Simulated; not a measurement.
# Ge2Zr2Se2, a composed functional: a self-consistent calculation at fixed positions

Program: an electronic-structure code (development build), plane waves with its own PAW datasets. The cell is strained, with displaced atoms. It was generated, and needn't be a real material.

## Input

Lengths are in Å, energies in eV and positions fractional. Keys for the starting density, mixing and convergence are left out.

```yaml
crystal:
  lattice:
    - [3.741252, -0.030147, -0.000951]
    - [-0.030147, 3.7292, 0.023211]
    - [-0.002124, 0.051831, 8.422038]
  atoms:
    - { symbol: Ge, position: [0.991189, 0.982766, 0.001546] }
    - { symbol: Ge, position: [0.479888, 0.507547, 0.990273] }
    - { symbol: Zr, position: [0.008228, 0.486024, 0.262849] }
    - { symbol: Zr, position: [0.496664, 0.005806, 0.743264] }
    - { symbol: Se, position: [0.012244, 0.491353, 0.605323] }
    - { symbol: Se, position: [0.486879, 0.014823, 0.376732] }
kpoints:
  mp_grid: { grid: [5, 5, 2], shift: [0.0, 0.5, 0.5] }
magnetization:
  spin_polarized: false
scf:
  occupations: { method: fermi_dirac, width: 0.1469 }
  lower_state_search: "off"
hamiltonian:
  pseudopotentials: { kind: paw }
  xc: { exchange: rpw86, correlation: none }
basis:
  ecutwfc: 420
```

## Result

- Free energy: -27820.6688 eV per cell, -4636.7781 eV per atom (its zero depends on the PAW datasets)
- Energy extrapolated to zero smearing: -27820.6352 eV per cell
- Valence electrons: 84
- k-points at the start of the run: 25
- Spin: not polarised

Electrons near each atom are the smooth valence density's integral over a sphere (radii in Å: Ge 1.40, Zr 1.40, Se 1.40). The spheres may overlap, only waves up to 11 Å⁻¹ are summed, and the values aren't ionic charges.

| Atom | Electrons |
|---|---|
| Ge 1 | 13.26 |
| Ge 2 | 13.27 |
| Zr 3 | 9.98 |
| Zr 4 | 9.96 |
| Se 5 | 15.23 |
| Se 6 | 15.26 |

Long-wave Fourier components of the smooth valence density, as its integral over the cell times exp(-iG·r), in electrons:

| h k l | d, Å | Re | Im |
|---|---|---|---|
| 0 0 1 | 8.422 | 2.38 | -0.57 |
| 0 0 2 | 4.211 | 10.1 | 2.16 |
| 1 0 0 | 3.741 | 0.06 | -3.28 |
| 0 1 0 | 3.729 | -0.06 | -1.06 |
| 0 1 1 | 3.425 | 0.39 | 0.24 |
| 1 0 -1 | 3.419 | -0.81 | -0.53 |
| 1 0 1 | 3.418 | -1.30 | 1.96 |
| 0 1 -1 | 3.394 | 1.87 | 5.74 |
| 0 1 2 | 2.809 | -1.91 | 20.0 |
| 0 0 3 | 2.807 | 31.6 | 3.28 |
| 1 0 -2 | 2.797 | 2.23 | 20.1 |
| 1 0 2 | 2.796 | 2.77 | -21.0 |
| 0 1 -2 | 2.775 | -2.80 | -15.9 |
| 1 -1 0 | 2.662 | -12.0 | 1.07 |

This state isn't known to be the ground state.
